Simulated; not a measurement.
# CoCeGe3, r2SCAN +U: a self-consistent calculation at fixed positions

Program: an electronic-structure code (development build), plane waves with its own PAW datasets. The cell is strained, with displaced atoms. It was generated, and needn't be a real material.

## Input

Lengths are in Å, energies in eV and positions fractional. Keys for the starting density, mixing and convergence are left out.

```yaml
crystal:
  lattice:
    - [0.026657, 4.404792, 0.031664]
    - [4.4445, 0.026657, 0.05619]
    - [2.171639, 2.179694, -4.961533]
  atoms:
    - { symbol: Co, position: [0.007632, 0.983137, 0.000462] }
    - { symbol: Ce, position: [0.322393, 0.345344, 0.345575] }
    - { symbol: Ge, position: [0.789992, 0.780368, 0.45629] }
    - { symbol: Ge, position: [0.594832, 0.114066, 0.783129] }
    - { symbol: Ge, position: [0.107175, 0.582479, 0.808397] }
kpoints:
  mp_grid: { grid: [5, 5, 4], shift: [0.5, 0.0, 0.5] }
magnetization:
  spin_polarized: false
scf:
  occupations: { method: fermi_dirac }
hamiltonian:
  pseudopotentials: { kind: paw }
  xc: r2scan
  hubbard:
    projectors: all-electron-ortho-atomic
    sites:
      - { species: Ce, l: f, u_eff: 2.52 }
      - { species: Co, l: d, u_eff: 4.6 }
basis:
  ecutwfc: 500
```

## Result

- Free energy: -24627.5313 eV per cell, -4925.5063 eV per atom (its zero depends on the PAW datasets)
- Energy extrapolated to zero smearing: -24627.4557 eV per cell
- Valence electrons: 71
- k-points at the start of the run: 50
- Spin: not polarised

Electrons near each atom are the smooth valence density's integral over a sphere (radii in Å: Co 1.39, Ce 1.40, Ge 1.40). The spheres may overlap, only waves up to 11 Å⁻¹ are summed, and the values aren't ionic charges.

| Atom | Electrons |
|---|---|
| Co 1 | 16.96 |
| Ce 2 | 9.28 |
| Ge 3 | 13.04 |
| Ge 4 | 12.99 |
| Ge 5 | 12.96 |

Eigenvalues of the Hubbard occupation matrices (for one spin):

- Co 1 3d: 0.67 0.82 0.83 0.84 0.91
- Ce 2 4f: 0.01 0.01 0.02 0.02 0.02 0.03 0.41

Long-wave Fourier components of the smooth valence density, as the integral over the cell of the density times exp(-iG·r), in electrons:

| h k l | d, Å | Re | Im |
|---|---|---|---|
| 0 0 1 | 5.004 | 5.83 | 12.9 |
| 0 1 0 | 4.100 | 11.4 | 5.12 |
| 1 0 0 | 4.052 | 13.8 | 3.36 |
| 0 1 1 | 4.023 | 13.2 | -3.72 |
| 1 0 1 | 4.010 | 13.0 | -8.15 |
| 1 1 1 | 3.147 | 7.77 | -1.98 |
| 1 -1 0 | 3.110 | 7.76 | -1.56 |
| 0 1 -1 | 2.701 | 8.47 | -5.74 |
| 1 1 0 | 2.698 | -3.75 | 25.0 |
| 1 0 -1 | 2.678 | 11.6 | -8.06 |
| 1 -1 1 | 2.650 | -3.88 | -23.6 |
| 1 0 2 | 2.641 | 15.9 | 8.86 |
| 0 1 2 | 2.636 | 10.9 | 8.37 |
| 1 -1 -1 | 2.632 | -3.89 | 20.8 |

This state isn't known to be the ground state. Spin polarisation was switched off, and a magnetic state may lie much lower.
